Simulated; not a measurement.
# O4Na4Cu4, PBE +U: a self-consistent calculation at fixed positions

Program: an electronic-structure code (development build), plane waves with its own PAW datasets. The cell matches entry 1536949 of the Crystallography Open Database, at 0.981 times its volume per atom.

## Input

Lengths are in Å, energies in eV and positions fractional. Keys for the starting density, mixing and convergence are left out.

```yaml
crystal:
  lattice:
    - [-4.40149793, 4.40149793, 2.31772818]
    - [4.40149793, -4.40149793, 2.31772818]
    - [4.40149793, 4.40149793, -2.31772818]
  atoms:
    - { symbol: O, position: [0.0, 0.2917, 0.2917] }
    - { symbol: O, position: [0.2917, 0.0, 0.2917] }
    - { symbol: O, position: [0.0, 0.7083, 0.7083] }
    - { symbol: O, position: [0.7083, 0.0, 0.7083] }
    - { symbol: Na, position: [0.1736, 0.5, 0.6736] }
    - { symbol: Na, position: [0.5, 0.8264, 0.3264] }
    - { symbol: Na, position: [0.8264, 0.5, 0.3264] }
    - { symbol: Na, position: [0.5, 0.1736, 0.6736] }
    - { symbol: Cu, position: [0.1483, 0.1483, 0.2966] }
    - { symbol: Cu, position: [0.1483, 0.8517, 0.0] }
    - { symbol: Cu, position: [0.8517, 0.8517, 0.7034] }
    - { symbol: Cu, position: [0.8517, 0.1483, 0.0] }
kpoints:
  mp_grid: { grid: [5, 5, 3], shift: [0.0, 0.0, 0.5] }
magnetization:
  spin_polarized: true
scf:
  occupations: { method: fermi_dirac }
hamiltonian:
  pseudopotentials: { kind: paw }
  xc: pbe
  hubbard:
    projectors: all-electron-ortho-atomic
    sites: [{ species: Cu, l: d, u_eff: 2.44 }]
basis:
  ecutwfc: 420
```

## Result

- Free energy: -34716.5869 eV per cell, -2893.0489 eV per atom (its zero depends on the PAW datasets)
- Energy extrapolated to zero smearing: -34716.5869 eV per cell
- Valence electrons: 136
- k-points at the start of the run: 24
- Spin: collinear, with every site's spin moment under 0.01 μB

Electrons near each atom are the smooth valence density's integral over a sphere (radii in Å: O 0.95, Na 1.40, Cu 1.40). The spheres may overlap, only waves up to 11 Å⁻¹ are summed, and the values aren't ionic charges.

| Atom | Electrons |
|---|---|
| O 1 | 5.72 |
| O 2 | 5.72 |
| O 3 | 5.72 |
| O 4 | 5.72 |
| Na 5 | 8.45 |
| Na 6 | 8.45 |
| Na 7 | 8.45 |
| Na 8 | 8.45 |
| Cu 9 | 19.25 |
| Cu 10 | 19.25 |
| Cu 11 | 19.25 |
| Cu 12 | 19.25 |

Long-wave Fourier components of the smooth valence density, as the integral over the cell of the density times exp(-iG·r), in electrons:

| h k l | d, Å | Re | Im |
|---|---|---|---|
| 0 0 1 | 6.225 | 4.11 | 0.00 |
| 1 -1 0 | 6.225 | 4.11 | 0.00 |
| 1 -1 1 | 4.402 | -11.2 | 0.00 |
| 1 -1 -1 | 4.402 | -11.2 | 0.00 |
| 0 1 0 | 4.102 | 38.6 | 0.00 |
| 0 1 -1 | 4.102 | 38.6 | 0.00 |
| 1 0 0 | 4.102 | 38.6 | 0.00 |
| 1 0 -1 | 4.102 | 38.6 | 0.00 |
| 0 0 2 | 3.112 | -26.5 | 0.00 |
| 2 -2 0 | 3.112 | -26.5 | 0.00 |
| 0 1 1 | 3.001 | -6.31 | 0.00 |
| 0 1 -2 | 3.001 | -6.31 | 0.00 |
| 1 0 1 | 3.001 | -6.31 | 0.00 |
| 1 0 -2 | 3.001 | -6.31 | 0.00 |

This state isn't known to be the ground state.
